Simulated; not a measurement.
# DyRu, r2SCAN: a self-consistent calculation at fixed positions

Program: an electronic-structure code (development build), plane waves with its own PAW datasets. The cell is a known structure type with other elements put in, at an estimated volume. It was generated, and needn't be a real material.

## Input

Lengths are in Å, energies in eV and positions fractional. Keys for the starting density, mixing and convergence are left out.

```yaml
crystal:
  lattice:
    - [0.0, 2.684492, 2.684492]
    - [2.684492, 0.0, 2.684492]
    - [2.684492, 2.684492, 0.0]
  atoms:
    - { symbol: Dy, position: [0.0, 0.0, 0.0] }
    - { symbol: Ru, position: [0.5, 0.5, 0.5] }
kpoints:
  mp_grid: { grid: [6, 6, 6], shift: [0.0, 0.0, 0.0] }
magnetization:
  spin_polarized: false
scf:
  occupations: { method: fermi_dirac }
  lower_state_search: standard
hamiltonian:
  pseudopotentials: { kind: paw }
  xc: r2scan
basis:
  ecutwfc: 500
```

## Result

- Free energy: -16503.3880 eV per cell, -8251.6940 eV per atom (its zero depends on the PAW datasets)
- Energy extrapolated to zero smearing: -16503.2689 eV per cell
- Valence electrons: 36
- k-points at the start of the run: 112 (the crystal's symmetry wasn't imposed)
- Spin: not polarised

Electrons near each atom are the smooth valence density's integral over a sphere (radii in Å: Dy 1.40, Ru 1.40). The spheres may overlap, only waves up to 11 Å⁻¹ are summed, and the values aren't ionic charges.

| Atom | Electrons |
|---|---|
| Dy 1 | 18.25 |
| Ru 2 | 15.40 |

Long-wave Fourier components of the smooth valence density, as its integral over the cell times exp(-iG·r), in electrons:

| h k l | d, Å | Re | Im |
|---|---|---|---|
| 0 0 1 | 3.100 | 2.87 | 0.00 |
| 0 1 0 | 3.100 | 2.87 | 0.00 |
| 1 0 0 | 3.100 | 2.87 | 0.00 |
| 1 1 1 | 3.100 | 2.87 | 0.00 |
| 0 1 1 | 2.684 | 20.3 | 0.00 |
| 1 0 1 | 2.684 | 20.3 | 0.00 |
| 1 1 0 | 2.684 | 20.3 | 0.00 |
| 0 1 -1 | 1.898 | 13.3 | 0.00 |
| 1 0 -1 | 1.898 | 13.3 | 0.00 |
| 1 1 2 | 1.898 | 13.3 | 0.00 |
| 1 2 1 | 1.898 | 13.3 | 0.00 |
| 1 -1 0 | 1.898 | 13.3 | 0.00 |
| 2 1 1 | 1.898 | 13.3 | 0.00 |
| 0 1 2 | 1.619 | 2.47 | 0.00 |

This state isn't known to be the ground state.
